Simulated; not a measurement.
# Nb2Br10, r2SCAN: a self-consistent calculation at fixed positions

Program: an electronic-structure code (development build), plane waves with its own PAW datasets. The cell matches entry 8102968 of the Crystallography Open Database, at 1.010 times its volume per atom. It carries a charge of -1 e.

## Input

Lengths are in Å, energies in eV and positions fractional. Keys for the starting density, mixing and convergence are left out.

```yaml
crystal:
  lattice:
    - [6.483314, 0.0, 0.0]
    - [-3.110484, 6.332503, 0.0]
    - [-0.149386, -3.533466, 8.943359]
  atoms:
    - { symbol: Nb, position: [0.89344, 0.77745, 0.27635] }
    - { symbol: Nb, position: [0.10656, 0.22255, 0.72365] }
    - { symbol: Br, position: [0.2479, 0.18731, 0.45515] }
    - { symbol: Br, position: [0.7521, 0.81269, 0.54485] }
    - { symbol: Br, position: [0.12329, 0.61827, 0.35255] }
    - { symbol: Br, position: [0.87671, 0.38173, 0.64745] }
    - { symbol: Br, position: [0.69257, 0.99432, 0.25183] }
    - { symbol: Br, position: [0.30743, 0.00568, 0.74817] }
    - { symbol: Br, position: [0.54584, 0.41557, 0.16637] }
    - { symbol: Br, position: [0.45416, 0.58443, 0.83363] }
    - { symbol: Br, position: [0.07785, 0.81505, 0.06369] }
    - { symbol: Br, position: [0.92215, 0.18495, 0.93631] }
kpoints:
  mp_grid: { grid: [3, 3, 2], shift: [0.0, 0.5, 0.5] }
magnetization:
  spin_polarized: false
scf:
  occupations: { method: fermi_dirac }
  lower_state_search: "off"
hamiltonian:
  pseudopotentials: { kind: paw }
  xc: r2scan
total_charge: -1
basis:
  ecutwfc: 500
```

## Result

- Free energy: -37063.5391 eV per cell, -3088.6283 eV per atom (its zero depends on the PAW datasets)
- Energy extrapolated to zero smearing: -37063.4028 eV per cell
- Valence electrons: 97
- k-points at the start of the run: 9
- Spin: not polarised

Electrons near each atom are the smooth valence density's integral over a sphere (radii in Å: Nb 1.40, Br 1.40). The spheres may overlap, only waves up to 11 Å⁻¹ are summed, and the values aren't ionic charges.

| Atom | Electrons |
|---|---|
| Nb 1 | 11.34 |
| Nb 2 | 11.34 |
| Br 3 | 6.17 |
| Br 4 | 6.17 |
| Br 5 | 6.16 |
| Br 6 | 6.16 |
| Br 7 | 6.16 |
| Br 8 | 6.16 |
| Br 9 | 6.17 |
| Br 10 | 6.17 |
| Br 11 | 6.16 |
| Br 12 | 6.16 |

Long-wave Fourier components of the smooth valence density, as the integral over the cell of the density times exp(-iG·r), in electrons:

| h k l | d, Å | Re | Im |
|---|---|---|---|
| 0 0 1 | 8.943 | -5.82 | 0.00 |
| 0 1 -1 | 6.043 | -24.1 | 0.00 |
| 0 1 0 | 5.889 | 5.62 | 0.00 |
| 1 0 0 | 5.718 | 19.6 | 0.00 |
| 1 -1 0 | 5.640 | 17.6 | 0.00 |
| 1 0 -1 | 5.284 | -17.7 | 0.00 |
| 1 -1 1 | 5.181 | -17.1 | 0.00 |
| 0 0 2 | 4.472 | -19.6 | 0.00 |
| 1 0 1 | 4.456 | 9.43 | 0.00 |
| 1 -1 -1 | 4.445 | 11.0 | 0.00 |
| 0 1 -2 | 4.431 | 4.41 | 0.00 |
| 0 1 1 | 4.253 | 18.9 | 0.00 |
| 1 0 -2 | 3.891 | -7.75 | 0.00 |
| 1 -1 2 | 3.833 | -9.82 | 0.00 |

This state isn't known to be the ground state.
